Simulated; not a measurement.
# Zn2, PBE: a self-consistent calculation at fixed positions

Program: an electronic-structure code (development build), plane waves with its own PAW datasets. The cell is a known structure type with other elements put in, at an estimated volume. It was generated, and needn't be a real material.

## Input

Lengths are in Å, energies in eV and positions fractional. Keys for the starting density, mixing and convergence are left out.

```yaml
crystal:
  lattice:
    - [1.435271, 2.485958, 0.0]
    - [-1.435271, 2.485958, 0.0]
    - [0.0, 0.0, 4.487193]
  atoms:
    - { symbol: Zn, position: [0.33333, 0.33334, 0.25] }
    - { symbol: Zn, position: [0.66666, 0.66667, 0.75] }
kpoints:
  mp_grid: { grid: [7, 7, 4], shift: [0.0, 0.0, 0.5] }
magnetization:
  spin_polarized: false
scf:
  occupations: { method: fermi_dirac }
  lower_state_search: "off"
hamiltonian:
  pseudopotentials: { kind: paw }
  xc: pbe
basis:
  ecutwfc: 420
```

## Result

- Free energy: -6637.9657 eV per cell, -3318.9828 eV per atom (its zero depends on the PAW datasets)
- Energy extrapolated to zero smearing: -6637.9463 eV per cell
- Valence electrons: 24
- k-points at the start of the run: 16
- Spin: not polarised

Electrons near each atom are the smooth valence density's integral over a sphere (radii in Å: Zn 1.40). The spheres may overlap, only waves up to 11 Å⁻¹ are summed, and the values aren't ionic charges.

| Atom | Electrons |
|---|---|
| Zn 1 | 11.11 |
| Zn 2 | 11.11 |

Long-wave Fourier components of the smooth valence density, as its integral over the cell times exp(-iG·r), in electrons:

| h k l | d, Å | Re | Im |
|---|---|---|---|
| 0 1 0 | 2.486 | -7.50 | 0.00 |
| 1 0 0 | 2.486 | -7.50 | 0.00 |
| 1 1 0 | 2.486 | -7.50 | 0.00 |
| 0 0 2 | 2.244 | -13.9 | 0.00 |
| 0 1 1 | 2.175 | -11.7 | 0.00 |
| 0 1 -1 | 2.175 | 11.7 | 0.00 |
| 1 0 1 | 2.175 | -11.7 | 0.00 |
| 1 0 -1 | 2.175 | 11.7 | 0.00 |
| 1 1 1 | 2.175 | 11.7 | 0.00 |
| 1 1 -1 | 2.175 | -11.7 | 0.00 |
| 0 1 2 | 1.666 | 5.42 | 0.00 |
| 0 1 -2 | 1.666 | 5.42 | 0.00 |
| 1 0 2 | 1.666 | 5.42 | 0.00 |
| 1 0 -2 | 1.666 | 5.42 | 0.00 |

This state isn't known to be the ground state.
